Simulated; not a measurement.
# Pd2Ta, PBEsol +U with spin-orbit coupling: a self-consistent calculation at fixed positions

Program: an electronic-structure code (development build), plane waves with its own PAW datasets. The cell matches entry 1523675 of the Crystallography Open Database, at 0.989 times its volume per atom.

## Input

Lengths are in Å, energies in eV and positions fractional. Keys for the starting density, mixing and convergence are left out.

```yaml
crystal:
  lattice:
    - [0.0, 0.0, 3.775866]
    - [2.8852, 0.0, 0.0]
    - [1.4426, 4.182842, -1.887933]
  atoms:
    - { symbol: Pd, position: [0.339, 0.661, 0.678], spin: 1, spin_axis: [0.29988, 0.86951, -0.39246] }
    - { symbol: Pd, position: [0.661, 0.339, 0.322], spin: 1, spin_axis: [0.29988, 0.86951, -0.39246] }
    - { symbol: Ta, position: [0.0, 0.0, 0.0] }
kpoints:
  mp_grid: { grid: [5, 7, 4], shift: [0.5, 0.0, 0.5] }
magnetization:
  noncollinear: true
  spin_orbit: true
scf:
  occupations: { method: methfessel_paxton, width: 0.2713 }
hamiltonian:
  pseudopotentials: { kind: paw_fr }
  xc: pbesol
  hubbard:
    projectors: all-electron-ortho-atomic
    sites: [{ species: Pd, l: d, u_eff: 3.54 }]
basis:
  ecutwfc: 420
```

## Result

- Free energy: -23645.0763 eV per cell, -7881.6921 eV per atom (its zero depends on the PAW datasets)
- Energy extrapolated to zero smearing: -23645.0745 eV per cell
- Valence electrons: 49
- k-points at the start of the run: 70
- Spin: spinor wavefunctions, with every site's spin moment under 0.01 μB

Electrons near each atom are the smooth valence density's integral over a sphere (radii in Å: Pd 1.40, Ta 1.40). The spheres may overlap, only waves up to 11 Å⁻¹ are summed, and the values aren't ionic charges.

| Atom | Electrons |
|---|---|
| Pd 1 | 17.64 |
| Pd 2 | 17.64 |
| Ta 3 | 11.22 |

Eigenvalues of the Hubbard occupation matrices (spin and orbital together):

- Pd 1 4d: 0.92 0.92 0.93 0.93 0.94 0.94 0.94 0.94 0.95 0.95
- Pd 2 4d: 0.92 0.92 0.93 0.93 0.94 0.94 0.94 0.94 0.95 0.95

Long-wave Fourier components of the smooth valence density, as its integral over the cell times exp(-iG·r), in electrons:

| h k l | d, Å | Re | Im |
|---|---|---|---|
| 0 0 1 | 4.183 | -3.60 | 0.00 |
| 1 0 0 | 3.442 | -6.13 | 0.00 |
| 1 0 -1 | 3.442 | -6.13 | 0.00 |
| 0 1 0 | 2.728 | -5.71 | 0.00 |
| 0 1 1 | 2.728 | -5.71 | 0.00 |
| 1 1 0 | 2.292 | 22.1 | 0.00 |
| 1 -1 -1 | 2.292 | 22.1 | 0.00 |
| 1 0 1 | 2.243 | 21.5 | 0.00 |
| 1 0 -2 | 2.243 | 21.5 | 0.00 |
| 0 0 2 | 2.091 | -6.00 | 0.00 |
| 1 1 1 | 2.010 | -3.04 | 0.00 |
| 1 1 -1 | 2.010 | -3.04 | 0.00 |
| 1 -1 0 | 2.010 | -3.04 | 0.00 |
| 1 -1 -2 | 2.010 | -3.04 | 0.00 |

This state isn't known to be the ground state.
